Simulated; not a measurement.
# Li2O7P2Ni2, r2SCAN: a self-consistent calculation at fixed positions

Program: an electronic-structure code (development build), plane waves with its own PAW datasets. The cell is a crystal's, with a point defect. It was generated, and needn't be a real material.

## Input

Lengths are in Å, energies in eV and positions fractional. Keys for the starting density, mixing and convergence are left out.

```yaml
crystal:
  lattice:
    - [2.761724, 4.150731, 0.131688]
    - [2.610905, -4.051301, -0.071355]
    - [-0.068959, -0.152999, -6.242386]
  atoms:
    - { symbol: Li, position: [0.667074, 0.317602, 0.747845] }
    - { symbol: Li, position: [0.321578, 0.662992, 0.26041] }
    - { symbol: O, position: [0.239653, 0.756943, 0.954143] }
    - { symbol: O, position: [0.752763, 0.243935, 0.455007] }
    - { symbol: O, position: [0.753513, 0.246719, 0.054761] }
    - { symbol: P, position: [0.337389, 0.656798, 0.754083] }
    - { symbol: P, position: [0.652479, 0.345951, 0.243674] }
    - { symbol: O, position: [0.695076, 0.772068, 0.748781] }
    - { symbol: O, position: [0.314771, 0.240926, 0.254277] }
    - { symbol: O, position: [0.756688, 0.692549, 0.250014] }
    - { symbol: O, position: [0.226976, 0.3039, 0.750045] }
    - { symbol: Ni, position: [0.007343, 0.996109, 0.003112] }
    - { symbol: Ni, position: [0.009064, 0.006353, 0.503568] }
kpoints:
  mp_grid: { grid: [4, 4, 3], shift: [0.5, 0.5, 0.0] }
magnetization:
  spin_polarized: false
scf:
  occupations: { method: fermi_dirac }
  lower_state_search: "off"
hamiltonian:
  pseudopotentials: { kind: paw }
  xc: r2scan
basis:
  ecutwfc: 500
```

## Result

- Free energy: -17603.0113 eV per cell, -1354.0778 eV per atom (its zero depends on the PAW datasets)
- Energy extrapolated to zero smearing: -17602.8608 eV per cell
- Valence electrons: 94
- k-points at the start of the run: 24
- Spin: not polarised

Electrons near each atom are the smooth valence density's integral over a sphere (radii in Å: Li 1.40, O 0.95, P 1.39, Ni 1.38). The spheres may overlap, only waves up to 11 Å⁻¹ are summed, and the values aren't ionic charges.

| Atom | Electrons |
|---|---|
| Li 1 | 3.18 |
| Li 2 | 2.98 |
| O 3 | 5.93 |
| O 4 | 5.96 |
| O 5 | 6.00 |
| P 6 | 7.82 |
| P 7 | 10.19 |
| O 8 | 5.80 |
| O 9 | 5.92 |
| O 10 | 5.93 |
| O 11 | 5.89 |
| Ni 12 | 17.47 |
| Ni 13 | 17.30 |

Long-wave Fourier components of the smooth valence density, as its integral over the cell times exp(-iG·r), in electrons:

| h k l | d, Å | Re | Im |
|---|---|---|---|
| 0 0 1 | 6.236 | 5.10 | -1.76 |
| 1 0 0 | 4.566 | 23.5 | 3.75 |
| 0 1 0 | 4.418 | 23.7 | -5.67 |
| 1 -1 0 | 4.095 | 28.8 | -0.96 |
| 1 0 -1 | 3.766 | -5.09 | -5.34 |
| 0 1 1 | 3.620 | -5.02 | 6.46 |
| 1 0 1 | 3.608 | 5.63 | -3.56 |
| 0 1 -1 | 3.590 | 5.17 | 4.91 |
| 1 -1 -1 | 3.502 | 4.15 | -2.47 |
| 1 -1 1 | 3.349 | -13.0 | -0.33 |
| 0 0 2 | 3.118 | 13.6 | 1.01 |
| 1 1 0 | 2.684 | 27.9 | -0.90 |
| 1 0 -2 | 2.631 | 27.7 | 2.86 |
| 0 1 2 | 2.558 | 27.5 | -4.11 |

This state isn't known to be the ground state.
